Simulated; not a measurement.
# Li2GeTeO6, r2SCAN: a self-consistent calculation at fixed positions

Program: an electronic-structure code (development build), plane waves with its own PAW datasets. The cell is strained, with displaced atoms. It was generated, and needn't be a real material.

## Input

Lengths are in Å, energies in eV and positions fractional. Keys for the starting density, mixing and convergence are left out.

```yaml
crystal:
  lattice:
    - [2.444701, 4.286227, -0.002058]
    - [-2.526798, 4.333626, 0.016245]
    - [0.00986, -2.86545, 4.815356]
  atoms:
    - { symbol: Li, position: [0.278113, 0.314166, 0.893794] }
    - { symbol: Li, position: [0.032717, 0.037396, 0.104205] }
    - { symbol: Ge, position: [0.526228, 0.501992, 0.525973] }
    - { symbol: Te, position: [0.830289, 0.799025, 0.471896] }
    - { symbol: O, position: [0.882745, 0.627715, 0.741457] }
    - { symbol: O, position: [0.244854, 0.86076, 0.723704] }
    - { symbol: O, position: [0.604051, 0.238299, 0.718099] }
    - { symbol: O, position: [0.110872, 0.458151, 0.280976] }
    - { symbol: O, position: [0.701675, 0.133225, 0.287196] }
    - { symbol: O, position: [0.454637, 0.712162, 0.275237] }
kpoints:
  mp_grid: { grid: [5, 4, 4], shift: [0.5, 0.0, 0.5] }
magnetization:
  spin_polarized: false
scf:
  occupations: { method: fermi_dirac, width: 0.1289 }
  lower_state_search: "off"
hamiltonian:
  pseudopotentials: { kind: paw }
  xc: r2scan
basis:
  ecutwfc: 500
```

## Result

- Free energy: -15120.5524 eV per cell, -1512.0552 eV per atom (its zero depends on the PAW datasets)
- Energy extrapolated to zero smearing: -15120.5524 eV per cell
- Valence electrons: 72
- k-points at the start of the run: 40
- Spin: not polarised

Electrons near each atom are the smooth valence density's integral over a sphere (radii in Å: Li 1.40, Ge 1.40, Te 1.40, O 0.95). The spheres may overlap, only waves up to 11 Å⁻¹ are summed, and the values aren't ionic charges.

| Atom | Electrons |
|---|---|
| Li 1 | 3.20 |
| Li 2 | 3.06 |
| Ge 3 | 14.83 |
| Te 4 | 15.35 |
| O 5 | 5.85 |
| O 6 | 5.79 |
| O 7 | 5.78 |
| O 8 | 5.88 |
| O 9 | 5.82 |
| O 10 | 5.86 |

Long-wave Fourier components of the smooth valence density, as its integral over the cell times exp(-iG·r), in electrons:

| h k l | d, Å | Re | Im |
|---|---|---|---|
| 0 0 1 | 4.820 | -25.2 | -0.03 |
| 0 1 0 | 4.168 | -8.89 | 10.8 |
| 1 1 -1 | 4.126 | -4.97 | -9.04 |
| 1 0 0 | 4.091 | -6.27 | 10.7 |
| 0 1 -1 | 3.709 | 7.99 | -10.1 |
| 1 1 0 | 3.707 | 5.39 | 9.62 |
| 1 0 -1 | 3.685 | 6.29 | -11.2 |
| 0 1 1 | 2.789 | 7.14 | -10.5 |
| 1 1 -2 | 2.765 | 6.51 | 11.0 |
| 1 0 1 | 2.753 | 7.52 | -12.0 |
| 1 2 -1 | 2.508 | 8.96 | 2.35 |
| 1 -1 0 | 2.485 | 7.58 | -3.05 |
| 2 1 -1 | 2.467 | 8.41 | -0.28 |
| 0 0 2 | 2.410 | -5.51 | 1.13 |

This state isn't known to be the ground state.
